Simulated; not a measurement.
# Sb2PNa6, RPBE: a self-consistent calculation at fixed positions

Program: an electronic-structure code (development build), plane waves with its own PAW datasets. The cell is a known structure type with other elements put in, at an estimated volume. It was generated, and needn't be a real material.

## Input

Lengths are in Å, energies in eV and positions fractional. Keys for the starting density, mixing and convergence are left out.

```yaml
crystal:
  lattice:
    - [0.0, 5.472014, 0.0]
    - [5.037316, -2.736007, 0.0]
    - [1.307503, 0.0, -9.221582]
  atoms:
    - { symbol: Sb, position: [0.14474, 0.28948, 0.75097] }
    - { symbol: Sb, position: [0.85526, 0.71052, 0.24903] }
    - { symbol: P, position: [0.0, 0.0, 0.0] }
    - { symbol: Na, position: [0.4703, 0.9406, 0.7247] }
    - { symbol: Na, position: [0.5297, 0.0594, 0.2753] }
    - { symbol: Na, position: [0.2926, 0.5852, 0.0705] }
    - { symbol: Na, position: [0.7074, 0.4148, 0.9295] }
    - { symbol: Na, position: [0.1736, 0.3472, 0.4092] }
    - { symbol: Na, position: [0.8264, 0.6528, 0.5908] }
kpoints:
  mp_grid: { grid: [4, 4, 2], shift: [0.0, 0.0, 0.0] }
magnetization:
  spin_polarized: false
scf:
  occupations: { method: fermi_dirac, width: 0.0101 }
  lower_state_search: "off"
hamiltonian:
  pseudopotentials: { kind: paw }
  xc: rpbe
basis:
  ecutwfc: 420
```

## Result

- Free energy: -22681.5292 eV per cell, -2520.1699 eV per atom (its zero depends on the PAW datasets)
- Energy extrapolated to zero smearing: -22681.5284 eV per cell
- Valence electrons: 89
- k-points at the start of the run: 14
- Spin: not polarised

Electrons near each atom are the smooth valence density's integral over a sphere (radii in Å: Sb 1.40, P 1.39, Na 1.40). The spheres may overlap, only waves up to 11 Å⁻¹ are summed, and the values aren't ionic charges.

| Atom | Electrons |
|---|---|
| Sb 1 | 13.12 |
| Sb 2 | 13.12 |
| P 3 | 4.40 |
| Na 4 | 8.23 |
| Na 5 | 8.23 |
| Na 6 | 8.22 |
| Na 7 | 8.22 |
| Na 8 | 8.23 |
| Na 9 | 8.23 |

Long-wave Fourier components of the smooth valence density, as its integral over the cell times exp(-iG·r), in electrons:

| h k l | d, Å | Re | Im |
|---|---|---|---|
| 0 0 1 | 9.222 | 3.05 | 0.00 |
| 0 1 0 | 4.987 | -10.3 | 0.00 |
| 1 0 0 | 4.798 | 6.16 | 0.00 |
| 1 -1 0 | 4.798 | 6.16 | 0.00 |
| 0 1 1 | 4.670 | 10.6 | 0.00 |
| 0 0 2 | 4.611 | -18.7 | 0.00 |
| 1 0 1 | 4.379 | 3.66 | 0.00 |
| 1 -1 -1 | 4.379 | 3.66 | 0.00 |
| 0 1 -1 | 4.150 | -16.5 | 0.00 |
| 1 0 -1 | 4.143 | -11.0 | 0.00 |
| 1 -1 1 | 4.143 | -11.0 | 0.00 |
| 0 1 2 | 3.651 | 1.82 | 0.00 |
| 1 0 2 | 3.442 | 3.83 | 0.00 |
| 1 -1 -2 | 3.442 | 3.83 | 0.00 |

This state isn't known to be the ground state.
